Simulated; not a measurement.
# Co4Tb2B4, PBE: a self-consistent calculation at fixed positions

Program: an electronic-structure code (development build), plane waves with its own PAW datasets. The cell is a slab in vacuum. It was generated, and needn't be a real material.

## Input

Lengths are in Å, energies in eV and positions fractional. Keys for the starting density, mixing and convergence are left out.

```yaml
crystal:
  lattice:
    - [4.941488, 0.0, 0.0]
    - [-0.060071, 5.489006, 0.0]
    - [0.0, 0.0, 12.072876]
  atoms:
    - { symbol: Co, position: [0.824859, 0.704251, 0.176125] }
    - { symbol: Co, position: [0.31852, 0.948285, 0.341654] }
    - { symbol: Co, position: [0.343256, 0.655894, 0.174307] }
    - { symbol: Co, position: [0.833133, 0.891038, 0.340145] }
    - { symbol: Tb, position: [0.567747, 0.204561, 0.135845] }
    - { symbol: Tb, position: [0.060866, 0.414765, 0.359244] }
    - { symbol: B, position: [0.028773, 0.416124, 0.115686] }
    - { symbol: B, position: [0.607762, 0.643857, 0.312032] }
    - { symbol: B, position: [0.570309, 0.779243, 0.020189] }
    - { symbol: B, position: [0.079597, 0.048646, 0.217537] }
kpoints:
  mp_grid: { grid: [4, 4, 1], shift: [0.0, 0.5, 0.0] }
magnetization:
  spin_polarized: false
scf:
  occupations: { method: fermi_dirac }
  lower_state_search: "off"
hamiltonian:
  pseudopotentials: { kind: paw }
  xc: pbe
basis:
  ecutwfc: 420
```

## Result

- Free energy: -40999.0566 eV per cell, -4099.9057 eV per atom (its zero depends on the PAW datasets)
- Energy extrapolated to zero smearing: -40998.1181 eV per cell
- Valence electrons: 118
- k-points at the start of the run: 8
- Spin: not polarised

Electrons near each atom are the smooth valence density's integral over a sphere (radii in Å: Co 1.39, Tb 1.40, B 1.15). The spheres may overlap, only waves up to 11 Å⁻¹ are summed, and the values aren't ionic charges.

| Atom | Electrons |
|---|---|
| Co 1 | 17.18 |
| Co 2 | 16.71 |
| Co 3 | 16.86 |
| Co 4 | 17.15 |
| Tb 5 | 16.87 |
| Tb 6 | 16.87 |
| B 7 | 2.53 |
| B 8 | 3.11 |
| B 9 | 2.18 |
| B 10 | 2.69 |

Long-wave Fourier components of the smooth valence density, as its integral over the cell times exp(-iG·r), in electrons:

| h k l | d, Å | Re | Im |
|---|---|---|---|
| 0 0 1 | 12.073 | 2.06 | -93.3 |
| 0 0 2 | 6.036 | -38.6 | 0.79 |
| 0 1 0 | 5.489 | 3.66 | 21.3 |
| 0 1 1 | 4.997 | 10.7 | -2.86 |
| 0 1 -1 | 4.997 | -28.2 | 3.31 |
| 1 0 0 | 4.941 | 0.43 | 1.76 |
| 1 0 1 | 4.573 | -17.2 | 6.32 |
| 1 0 -1 | 4.573 | -18.9 | 9.70 |
| 0 1 2 | 4.061 | -1.84 | 0.14 |
| 0 1 -2 | 4.061 | -1.94 | -32.5 |
| 0 0 3 | 4.024 | 2.17 | -13.5 |
| 1 0 2 | 3.824 | 7.92 | 24.2 |
| 1 0 -2 | 3.824 | -12.9 | -23.7 |
| 1 -1 0 | 3.692 | -5.93 | 1.39 |

This state isn't known to be the ground state.
